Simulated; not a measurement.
# F10Rb4Sb2, a composed functional: a self-consistent calculation at fixed positions

Program: an electronic-structure code (development build), plane waves with its own PAW datasets. The cell is a known structure type with other elements put in, at an estimated volume. It was generated, and needn't be a real material.

## Input

Lengths are in Å, energies in eV and positions fractional. Keys for the starting density, mixing and convergence are left out.

```yaml
crystal:
  lattice:
    - [6.418789, 0.0, 0.0]
    - [3.209394, -7.026333, 0.0]
    - [0.0, 0.0, -6.672703]
  atoms:
    - { symbol: F, position: [0.333, 0.778, 0.028] }
    - { symbol: F, position: [0.667, 0.222, 0.528] }
    - { symbol: F, position: [0.111, 0.222, 0.972] }
    - { symbol: F, position: [0.889, 0.778, 0.472] }
    - { symbol: F, position: [0.667, 0.222, 0.972] }
    - { symbol: F, position: [0.333, 0.778, 0.472] }
    - { symbol: F, position: [0.889, 0.778, 0.028] }
    - { symbol: F, position: [0.111, 0.222, 0.528] }
    - { symbol: Rb, position: [0.578, 0.844, 0.75] }
    - { symbol: Rb, position: [0.422, 0.156, 0.25] }
    - { symbol: Rb, position: [0.25, 0.5, 0.75] }
    - { symbol: Rb, position: [0.75, 0.5, 0.25] }
    - { symbol: Sb, position: [0.911, 0.178, 0.75] }
    - { symbol: Sb, position: [0.089, 0.822, 0.25] }
    - { symbol: F, position: [0.759, 0.482, 0.75] }
    - { symbol: F, position: [0.241, 0.518, 0.25] }
kpoints:
  mp_grid: { grid: [3, 3, 3], shift: [0.0, 0.0, 0.0] }
magnetization:
  spin_polarized: false
scf:
  occupations: { method: methfessel_paxton, width: 0.1985 }
  lower_state_search: "off"
hamiltonian:
  pseudopotentials: { kind: paw }
  xc: { exchange: r2scan, correlation: pbe }
basis:
  ecutwfc: 500
```

## Result

- Free energy: -34221.0772 eV per cell, -2138.8173 eV per atom (its zero depends on the PAW datasets)
- Energy extrapolated to zero smearing: -34221.0772 eV per cell
- Valence electrons: 136
- k-points at the start of the run: 8
- Spin: not polarised

Electrons near each atom are the smooth valence density's integral over a sphere (radii in Å: F 0.96, Rb 1.40, Sb 1.40). The spheres may overlap, only waves up to 11 Å⁻¹ are summed, and the values aren't ionic charges.

| Atom | Electrons |
|---|---|
| F 1 | 6.76 |
| F 2 | 6.76 |
| F 3 | 6.76 |
| F 4 | 6.76 |
| F 5 | 6.76 |
| F 6 | 6.76 |
| F 7 | 6.76 |
| F 8 | 6.76 |
| Rb 9 | 7.53 |
| Rb 10 | 7.53 |
| Rb 11 | 7.46 |
| Rb 12 | 7.46 |
| Sb 13 | 13.08 |
| Sb 14 | 13.08 |
| F 15 | 6.73 |
| F 16 | 6.73 |

Long-wave Fourier components of the smooth valence density, as its integral over the cell times exp(-iG·r), in electrons:

| h k l | d, Å | Re | Im |
|---|---|---|---|
| 0 1 0 | 7.026 | 0.92 | 0.00 |
| 1 1 0 | 5.839 | 16.6 | 0.00 |
| 1 0 0 | 5.839 | 16.6 | 0.00 |
| 0 1 1 | 4.838 | 20.4 | 0.00 |
| 0 1 -1 | 4.838 | -20.4 | 0.00 |
| 1 1 1 | 4.394 | 19.0 | 0.00 |
| 1 1 -1 | 4.394 | -19.0 | 0.00 |
| 1 0 1 | 4.394 | -19.0 | 0.00 |
| 1 0 -1 | 4.394 | 19.0 | 0.00 |
| 1 2 0 | 3.784 | -9.18 | 0.00 |
| 1 -1 0 | 3.784 | -9.18 | 0.00 |
| 0 2 0 | 3.513 | -38.5 | 0.00 |
| 0 0 2 | 3.336 | -5.66 | 0.00 |
| 1 2 1 | 3.291 | 27.0 | 0.00 |

This state isn't known to be the ground state.
